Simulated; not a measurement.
# La2Fe2As2O2, PBE: a self-consistent calculation at fixed positions

Program: an electronic-structure code (development build), plane waves with its own PAW datasets. The cell is a slab in vacuum. It was generated, and needn't be a real material.

## Input

Lengths are in Å, energies in eV and positions fractional. Keys for the starting density, mixing and convergence are left out.

```yaml
crystal:
  lattice:
    - [9.33537, 0.0, 0.0]
    - [-1.625361, -5.229621, 0.0]
    - [0.0, 0.0, 12.710953]
  atoms:
    - { symbol: La, position: [0.102824, 0.418091, 0.075995] }
    - { symbol: La, position: [0.858454, 0.806319, 0.023717] }
    - { symbol: Fe, position: [0.472548, 0.860539, 0.055053] }
    - { symbol: Fe, position: [0.479592, 0.356959, 0.045521] }
    - { symbol: As, position: [0.572355, 0.671758, 0.180753] }
    - { symbol: As, position: [0.285274, 0.026645, 0.126894] }
    - { symbol: O, position: [0.939541, 0.098535, 0.159481] }
    - { symbol: O, position: [0.934511, 0.578402, 0.161479] }
kpoints:
  mp_grid: { grid: [2, 4, 1], shift: [0.5, 0.5, 0.0] }
magnetization:
  spin_polarized: false
scf:
  occupations: { method: fermi_dirac }
  lower_state_search: "off"
hamiltonian:
  pseudopotentials: { kind: paw }
  xc: pbe
basis:
  ecutwfc: 420
```

## Result

- Free energy: -32304.2633 eV per cell, -4038.0329 eV per atom (its zero depends on the PAW datasets)
- Energy extrapolated to zero smearing: -32304.0657 eV per cell
- Valence electrons: 96
- k-points at the start of the run: 4
- Spin: not polarised

Electrons near each atom are the smooth valence density's integral over a sphere (radii in Å: La 1.40, Fe 1.40, As 1.40, O 0.95). The spheres may overlap, only waves up to 11 Å⁻¹ are summed, and the values aren't ionic charges.

| Atom | Electrons |
|---|---|
| La 1 | 8.33 |
| La 2 | 8.24 |
| Fe 3 | 15.51 |
| Fe 4 | 15.37 |
| As 5 | 13.94 |
| As 6 | 13.97 |
| O 7 | 5.53 |
| O 8 | 5.49 |

Long-wave Fourier components of the smooth valence density, as the integral over the cell of the density times exp(-iG·r), in electrons:

| h k l | d, Å | Re | Im |
|---|---|---|---|
| 0 0 1 | 12.711 | 71.5 | -50.1 |
| 1 0 0 | 8.915 | -21.8 | -6.01 |
| 1 0 1 | 7.299 | -21.1 | 2.38 |
| 1 0 -1 | 7.299 | -15.2 | -16.0 |
| 0 0 2 | 6.356 | 22.4 | -61.2 |
| 1 -1 0 | 5.240 | 12.7 | -1.46 |
| 0 1 0 | 5.230 | 2.76 | 11.7 |
| 1 0 2 | 5.175 | -20.4 | 6.56 |
| 1 0 -2 | 5.175 | -2.96 | -18.3 |
| 1 -1 1 | 4.845 | 8.07 | -10.2 |
| 1 -1 -1 | 4.845 | 6.59 | 4.46 |
| 0 1 1 | 4.836 | 11.1 | 4.57 |
| 0 1 -1 | 4.836 | -4.87 | 7.28 |
| 2 0 0 | 4.457 | 30.3 | 11.5 |

This state isn't known to be the ground state. Spin polarisation was switched off, and a magnetic state may lie much lower.
